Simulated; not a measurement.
# Rh6P4Mg, PBE: a self-consistent calculation at fixed positions

Program: an electronic-structure code (development build), plane waves with its own PAW datasets. The cell is strained, with displaced atoms. It was generated, and needn't be a real material.

## Input

Lengths are in Å, energies in eV and positions fractional. Keys for the starting density, mixing and convergence are left out.

```yaml
crystal:
  lattice:
    - [3.630168, 6.124108, 0.016402]
    - [-3.525735, 6.063813, -0.004165]
    - [0.010296, 0.003537, 3.56774]
  atoms:
    - { symbol: Rh, position: [0.131298, 0.648409, 0.415302] }
    - { symbol: Rh, position: [0.610987, 0.159401, 0.609239] }
    - { symbol: Rh, position: [0.225905, 0.16765, 0.493752] }
    - { symbol: Rh, position: [0.51238, 0.943618, 0.128901] }
    - { symbol: Rh, position: [0.928185, 0.51388, 0.98297] }
    - { symbol: Rh, position: [0.566262, 0.546098, 0.063589] }
    - { symbol: P, position: [0.316507, 0.326585, 0.99056] }
    - { symbol: Mg, position: [0.967329, 0.024695, 0.903383] }
    - { symbol: P, position: [0.857751, 0.357579, 0.496146] }
    - { symbol: P, position: [0.362633, 0.786389, 0.456513] }
    - { symbol: P, position: [0.793778, 0.788066, 0.453085] }
kpoints:
  mp_grid: { grid: [3, 3, 5], shift: [0.5, 0.5, 0.5] }
magnetization:
  spin_polarized: false
scf:
  occupations: { method: fermi_dirac }
  lower_state_search: "off"
hamiltonian:
  pseudopotentials: { kind: paw }
  xc: pbe
basis:
  ecutwfc: 420
```

## Result

- Free energy: -43366.6213 eV per cell, -3942.4201 eV per atom (its zero depends on the PAW datasets)
- Energy extrapolated to zero smearing: -43366.5217 eV per cell
- Valence electrons: 132
- k-points at the start of the run: 23
- Spin: not polarised

Electrons near each atom are the smooth valence density's integral over a sphere (radii in Å: Rh 1.40, P 1.39, Mg 1.40). The spheres may overlap, only waves up to 11 Å⁻¹ are summed, and the values aren't ionic charges.

| Atom | Electrons |
|---|---|
| Rh 1 | 16.68 |
| Rh 2 | 16.55 |
| Rh 3 | 16.94 |
| Rh 4 | 17.12 |
| Rh 5 | 16.91 |
| Rh 6 | 16.61 |
| P 7 | 5.22 |
| Mg 8 | 9.08 |
| P 9 | 5.25 |
| P 10 | 5.45 |
| P 11 | 5.67 |

Long-wave Fourier components of the smooth valence density, as its integral over the cell times exp(-iG·r), in electrons:

| h k l | d, Å | Re | Im |
|---|---|---|---|
| 1 0 0 | 6.216 | -6.21 | -0.32 |
| 0 1 0 | 6.125 | -2.30 | -3.09 |
| 1 1 0 | 6.093 | -17.9 | -0.33 |
| 1 -1 0 | 3.578 | -14.4 | -8.10 |
| 0 0 1 | 3.568 | 1.21 | -8.08 |
| 2 1 0 | 3.559 | -1.47 | 11.0 |
| 1 2 0 | 3.507 | -7.55 | 10.7 |
| 2 0 0 | 3.108 | 18.8 | -17.5 |
| 1 0 1 | 3.102 | -11.8 | 27.4 |
| 0 1 -1 | 3.088 | -28.3 | 4.82 |
| 1 0 -1 | 3.086 | 3.70 | 11.6 |
| 1 1 1 | 3.081 | -5.96 | -11.5 |
| 0 1 1 | 3.078 | 3.00 | 17.1 |
| 1 1 -1 | 3.076 | 7.50 | -26.9 |

This state isn't known to be the ground state.
